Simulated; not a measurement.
# LiZnP, PBE: a self-consistent calculation at fixed positions

Program: an electronic-structure code (development build), plane waves with its own PAW datasets. The cell is strained, with displaced atoms. It was generated, and needn't be a real material.

## Input

Lengths are in Å, energies in eV and positions fractional. Keys for the starting density, mixing and convergence are left out.

```yaml
crystal:
  lattice:
    - [-0.002962, 2.90871, 2.895877]
    - [2.859502, 0.016282, 2.876634]
    - [2.845325, 2.875289, 0.030459]
  atoms:
    - { symbol: Li, position: [0.773484, 0.738604, 0.781869] }
    - { symbol: Zn, position: [0.251107, 0.336797, 0.182298] }
    - { symbol: P, position: [0.035019, 0.957204, 0.022809] }
kpoints:
  mp_grid: { grid: [5, 5, 6], shift: [0.5, 0.5, 0.0] }
magnetization:
  spin_polarized: false
scf:
  occupations: { method: fermi_dirac }
  lower_state_search: "off"
hamiltonian:
  pseudopotentials: { kind: paw }
  xc: pbe
basis:
  ecutwfc: 420
```

## Result

- Free energy: -4280.3793 eV per cell, -1426.7931 eV per atom (its zero depends on the PAW datasets)
- Energy extrapolated to zero smearing: -4280.3791 eV per cell
- Valence electrons: 20
- k-points at the start of the run: 76
- Spin: not polarised

Electrons near each atom are the smooth valence density's integral over a sphere (radii in Å: Li 1.40, Zn 1.40, P 1.39). The spheres may overlap, only waves up to 11 Å⁻¹ are summed, and the values aren't ionic charges.

| Atom | Electrons |
|---|---|
| Li 1 | 3.05 |
| Zn 2 | 11.50 |
| P 3 | 4.83 |

Long-wave Fourier components of the smooth valence density, as the integral over the cell of the density times exp(-iG·r), in electrons:

| h k l | d, Å | Re | Im |
|---|---|---|---|
| 1 0 0 | 3.335 | 2.44 | -7.42 |
| 1 1 1 | 3.330 | 2.84 | 6.70 |
| 0 1 0 | 3.305 | -2.56 | -4.95 |
| 0 0 1 | 3.284 | 6.18 | -6.41 |
| 1 0 1 | 2.884 | -7.65 | -3.35 |
| 1 1 0 | 2.871 | -7.13 | 4.55 |
| 0 1 1 | 2.854 | -8.28 | 1.45 |
| 2 1 1 | 2.052 | 8.16 | -1.59 |
| 1 -1 0 | 2.034 | 7.24 | 2.86 |
| 1 2 1 | 2.028 | 6.76 | -4.26 |
| 1 1 2 | 2.022 | 7.78 | 1.15 |
| 1 0 -1 | 2.020 | 7.66 | -2.65 |
| 0 1 -1 | 2.017 | 5.29 | -4.79 |
| 2 0 1 | 1.747 | -3.01 | 3.94 |

This state isn't known to be the ground state.
